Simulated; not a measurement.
# Sr2MoTiO6, a composed functional: a self-consistent calculation at fixed positions

Program: an electronic-structure code (development build), plane waves with its own PAW datasets. The cell is a known structure type with other elements put in, at an estimated volume. It was generated, and needn't be a real material.

## Input

Lengths are in Å, energies in eV and positions fractional. Keys for the starting density, mixing and convergence are left out.

```yaml
crystal:
  lattice:
    - [0.00037234, 5.59858904, 0.0]
    - [5.59913293, 0.0, 0.0]
    - [2.79782634, 2.79865074, -3.98267809]
  atoms:
    - { symbol: Sr, position: [0.2477, 0.7505, 0.5028] }
    - { symbol: Sr, position: [0.7523, 0.2495, 0.4972] }
    - { symbol: Mo, position: [0.0, 0.0, 0.0] }
    - { symbol: Ti, position: [0.5, 0.5, 0.0] }
    - { symbol: O, position: [0.25133, 0.23293, 0.51034] }
    - { symbol: O, position: [0.74867, 0.76707, 0.48966] }
    - { symbol: O, position: [0.20984, 0.26875, 0.009] }
    - { symbol: O, position: [0.79016, 0.73125, 0.991] }
    - { symbol: O, position: [0.27428, 0.78411, 0.98446] }
    - { symbol: O, position: [0.72572, 0.21589, 0.01554] }
kpoints:
  mp_grid: { grid: [4, 4, 5], shift: [0.5, 0.5, 0.5] }
magnetization:
  spin_polarized: false
scf:
  occupations: { method: fermi_dirac, width: 0.0259 }
  lower_state_search: "off"
hamiltonian:
  pseudopotentials: { kind: paw }
  xc:
    exchange: { pbe: { weight: 1.0, kappa: 0.818, mu: 0.1281 } }
    correlation: { pbe: { weight: 1.0, beta: 0.0827 } }
basis:
  ecutwfc: 420
```

## Result

- Free energy: -17693.0851 eV per cell, -1769.3085 eV per atom (its zero depends on the PAW datasets)
- Energy extrapolated to zero smearing: -17693.0798 eV per cell
- Valence electrons: 82
- k-points at the start of the run: 40
- Spin: not polarised

Electrons near each atom are the smooth valence density's integral over a sphere (radii in Å: Sr 1.40, Mo 1.40, Ti 1.40, O 0.95). The spheres may overlap, only waves up to 11 Å⁻¹ are summed, and the values aren't ionic charges.

| Atom | Electrons |
|---|---|
| Sr 1 | 8.05 |
| Sr 2 | 8.05 |
| Mo 3 | 13.70 |
| Ti 4 | 11.57 |
| O 5 | 5.71 |
| O 6 | 5.71 |
| O 7 | 5.71 |
| O 8 | 5.71 |
| O 9 | 5.71 |
| O 10 | 5.71 |

Long-wave Fourier components of the smooth valence density, as its integral over the cell times exp(-iG·r), in electrons:

| h k l | d, Å | Re | Im |
|---|---|---|---|
| 0 1 0 | 4.582 | 3.31 | 0.00 |
| 1 0 0 | 4.581 | 2.25 | 0.00 |
| 1 0 1 | 4.580 | 3.43 | 0.00 |
| 0 1 1 | 4.580 | -0.28 | 0.00 |
| 0 0 1 | 3.983 | 16.2 | 0.00 |
| 1 1 1 | 3.959 | 15.9 | 0.00 |
| 1 -1 0 | 3.959 | 15.5 | 0.00 |
| 1 1 0 | 2.808 | 13.4 | 0.00 |
| 1 -1 1 | 2.808 | 13.6 | 0.00 |
| 1 -1 -1 | 2.807 | 13.1 | 0.00 |
| 1 1 2 | 2.807 | 13.7 | 0.00 |
| 0 2 1 | 2.800 | 14.5 | 0.00 |
| 2 0 1 | 2.799 | 14.8 | 0.00 |
| 0 1 -1 | 2.400 | 0.54 | 0.00 |

This state isn't known to be the ground state.
